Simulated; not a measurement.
# Au, PBE: a self-consistent calculation at fixed positions

Program: an electronic-structure code (development build), plane waves with its own PAW datasets. The system is an isolated atom, molecule or cluster in a periodic box.

## Input

Lengths are in Å, energies in eV and positions fractional. Keys for the starting density, mixing and convergence are left out.

```yaml
crystal:
  lattice:
    - [7.345806, 0.0, 0.0]
    - [0.0, 7.583952, 0.0]
    - [0.0, 0.0, 7.564816]
  atoms:
    - { symbol: Au, position: [0.405779, 0.645497, 0.67112] }
kpoints:
  mp_grid: { grid: [1, 1, 1], shift: [0.0, 0.0, 0.0] }
magnetization:
  spin_polarized: false
scf:
  occupations: { method: fermi_dirac }
  lower_state_search: "off"
hamiltonian:
  pseudopotentials: { kind: paw }
  xc: pbe
basis:
  ecutwfc: 420
```

## Result

- Free energy: -13146.2764 eV per cell, -13146.2764 eV per atom (its zero depends on the PAW datasets)
- Energy extrapolated to zero smearing: -13146.2070 eV per cell
- Valence electrons: 19
- k-points at the start of the run: 1
- Spin: not polarised

Electrons near each atom are the smooth valence density's integral over a sphere (radii in Å: Au 1.40). The spheres may overlap, only waves up to 11 Å⁻¹ are summed, and the values aren't ionic charges.

| Atom | Electrons |
|---|---|
| Au 1 | 17.55 |

Long-wave Fourier components of the smooth valence density, as its integral over the cell times exp(-iG·r), in electrons:

| h k l | d, Å | Re | Im |
|---|---|---|---|
| 0 1 0 | 7.584 | -10.7 | 13.8 |
| 0 0 1 | 7.565 | -8.31 | 15.4 |
| 1 0 0 | 7.346 | -14.4 | -9.70 |
| 0 1 1 | 5.356 | -6.56 | -14.7 |
| 0 1 -1 | 5.356 | 15.9 | 2.59 |
| 1 1 0 | 5.277 | 15.2 | -5.08 |
| 1 -1 0 | 5.277 | 1.04 | 16.0 |
| 1 0 1 | 5.270 | 14.2 | -7.46 |
| 1 0 -1 | 5.270 | -1.54 | 16.0 |
| 1 1 1 | 4.328 | -2.57 | 14.7 |
| 1 1 -1 | 4.328 | -10.9 | -10.2 |
| 1 -1 1 | 4.328 | -13.5 | -6.22 |
| 1 -1 -1 | 4.328 | 12.6 | -7.91 |
| 0 2 0 | 3.792 | -3.55 | -13.5 |

This state isn't known to be the ground state.
